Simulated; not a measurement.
# ISr2Os, revPBE: a self-consistent calculation at fixed positions

Program: an electronic-structure code (development build), plane waves with its own PAW datasets. The cell is a known structure type with other elements put in, at an estimated volume. It was generated, and needn't be a real material.

## Input

Lengths are in Å, energies in eV and positions fractional. Keys for the starting density, mixing and convergence are left out.

```yaml
crystal:
  lattice:
    - [2.064312, 3.575491, 0.0]
    - [-2.064312, 3.575491, 0.0]
    - [-2.064312, 1.191827, 7.931923]
  atoms:
    - { symbol: I, position: [0.0, 0.0, 0.0] }
    - { symbol: Sr, position: [0.2764, 0.4472, 0.8292] }
    - { symbol: Sr, position: [0.7236, 0.5528, 0.1708] }
    - { symbol: Os, position: [0.5, 0.0, 0.5] }
kpoints:
  mp_grid: { grid: [5, 5, 3], shift: [0.0, 0.0, 0.5] }
magnetization:
  spin_polarized: false
scf:
  occupations: { method: fermi_dirac }
  lower_state_search: "off"
hamiltonian:
  pseudopotentials: { kind: paw }
  xc: revpbe
basis:
  ecutwfc: 420
```

## Result

- Free energy: -26004.5482 eV per cell, -6501.1370 eV per atom (its zero depends on the PAW datasets)
- Energy extrapolated to zero smearing: -26004.4463 eV per cell
- Valence electrons: 53
- k-points at the start of the run: 24
- Spin: not polarised

Electrons near each atom are the smooth valence density's integral over a sphere (radii in Å: I 1.40, Sr 1.40, Os 1.40). The spheres may overlap, only waves up to 11 Å⁻¹ are summed, and the values aren't ionic charges.

| Atom | Electrons |
|---|---|
| I 1 | 15.60 |
| Sr 2 | 8.36 |
| Sr 3 | 8.36 |
| Os 4 | 14.25 |

Long-wave Fourier components of the smooth valence density, as its integral over the cell times exp(-iG·r), in electrons:

| h k l | d, Å | Re | Im |
|---|---|---|---|
| 0 0 1 | 7.932 | 9.06 | 0.00 |
| 0 0 2 | 3.966 | 17.1 | 0.00 |
| 1 0 0 | 3.536 | -0.89 | 0.00 |
| 1 1 0 | 3.536 | -0.89 | 0.00 |
| 0 1 1 | 3.536 | -0.89 | 0.00 |
| 1 0 -1 | 3.424 | 11.3 | 0.00 |
| 1 1 1 | 3.424 | 11.3 | 0.00 |
| 0 1 0 | 3.424 | 11.3 | 0.00 |
| 1 0 1 | 3.065 | 27.0 | 0.00 |
| 0 1 2 | 3.065 | 27.0 | 0.00 |
| 1 1 -1 | 3.065 | 27.0 | 0.00 |
| 1 0 -2 | 2.859 | -5.29 | 0.00 |
| 1 1 2 | 2.859 | -5.29 | 0.00 |
| 0 1 -1 | 2.859 | -5.29 | 0.00 |

This state isn't known to be the ground state.
